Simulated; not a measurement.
# Si3Ag3Ca2, r2SCAN: a self-consistent calculation at fixed positions

Program: an electronic-structure code (development build), plane waves with its own PAW datasets. The cell is a crystal's, with a point defect. It was generated, and needn't be a real material.

## Input

Lengths are in Å, energies in eV and positions fractional. Keys for the starting density, mixing and convergence are left out.

```yaml
crystal:
  lattice:
    - [7.311883, -0.061759, -0.040518]
    - [-3.709426, 6.003789, 0.079718]
    - [-0.024006, 0.040677, 4.149604]
  atoms:
    - { symbol: Si, position: [0.339228, 0.672608, 0.993986] }
    - { symbol: Si, position: [0.671847, 0.341902, 0.993189] }
    - { symbol: Ag, position: [0.249654, 0.004793, 0.999242] }
    - { symbol: Ag, position: [0.747291, 0.748569, 0.986358] }
    - { symbol: Ag, position: [0.002695, 0.254459, 0.001327] }
    - { symbol: Ca, position: [0.580027, 0.000372, 0.510938] }
    - { symbol: Ca, position: [0.418533, 0.422488, 0.494678] }
    - { symbol: Si, position: [0.99751, 0.994854, 0.508299] }
kpoints:
  mp_grid: { grid: [3, 3, 4], shift: [0.0, 0.5, 0.0] }
magnetization:
  spin_polarized: false
scf:
  occupations: { method: fermi_dirac }
  lower_state_search: "off"
hamiltonian:
  pseudopotentials: { kind: paw }
  xc: r2scan
basis:
  ecutwfc: 500
```

## Result

- Free energy: -28371.6797 eV per cell, -3546.4600 eV per atom (its zero depends on the PAW datasets)
- Energy extrapolated to zero smearing: -28371.5997 eV per cell
- Valence electrons: 89
- k-points at the start of the run: 19
- Spin: not polarised

Electrons near each atom are the smooth valence density's integral over a sphere (radii in Å: Si 1.40, Ag 1.40, Ca 1.40). The spheres may overlap, only waves up to 11 Å⁻¹ are summed, and the values aren't ionic charges.

| Atom | Electrons |
|---|---|
| Si 1 | 3.13 |
| Si 2 | 3.08 |
| Ag 3 | 18.08 |
| Ag 4 | 18.15 |
| Ag 5 | 18.07 |
| Ca 6 | 8.52 |
| Ca 7 | 8.51 |
| Si 8 | 3.12 |

Long-wave Fourier components of the smooth valence density, as its integral over the cell times exp(-iG·r), in electrons:

| h k l | d, Å | Re | Im |
|---|---|---|---|
| 1 -1 0 | 6.284 | 18.5 | 4.31 |
| 1 0 0 | 6.188 | 2.17 | -0.22 |
| 0 1 0 | 5.971 | 17.1 | -4.16 |
| 0 0 1 | 4.149 | 33.3 | 1.78 |
| 2 -1 0 | 3.655 | -11.6 | 19.2 |
| 1 -2 0 | 3.522 | -19.6 | -22.5 |
| 1 -1 -1 | 3.494 | 10.5 | -3.63 |
| 1 1 0 | 3.471 | -12.5 | -20.0 |
| 1 0 1 | 3.447 | 19.9 | -0.53 |
| 1 0 -1 | 3.445 | 22.8 | 0.12 |
| 0 1 1 | 3.439 | 8.30 | 3.15 |
| 1 -1 1 | 3.431 | 10.4 | -2.33 |
| 0 1 -1 | 3.376 | 11.1 | 1.72 |
| 2 -2 0 | 3.142 | -4.18 | -5.53 |

This state isn't known to be the ground state.
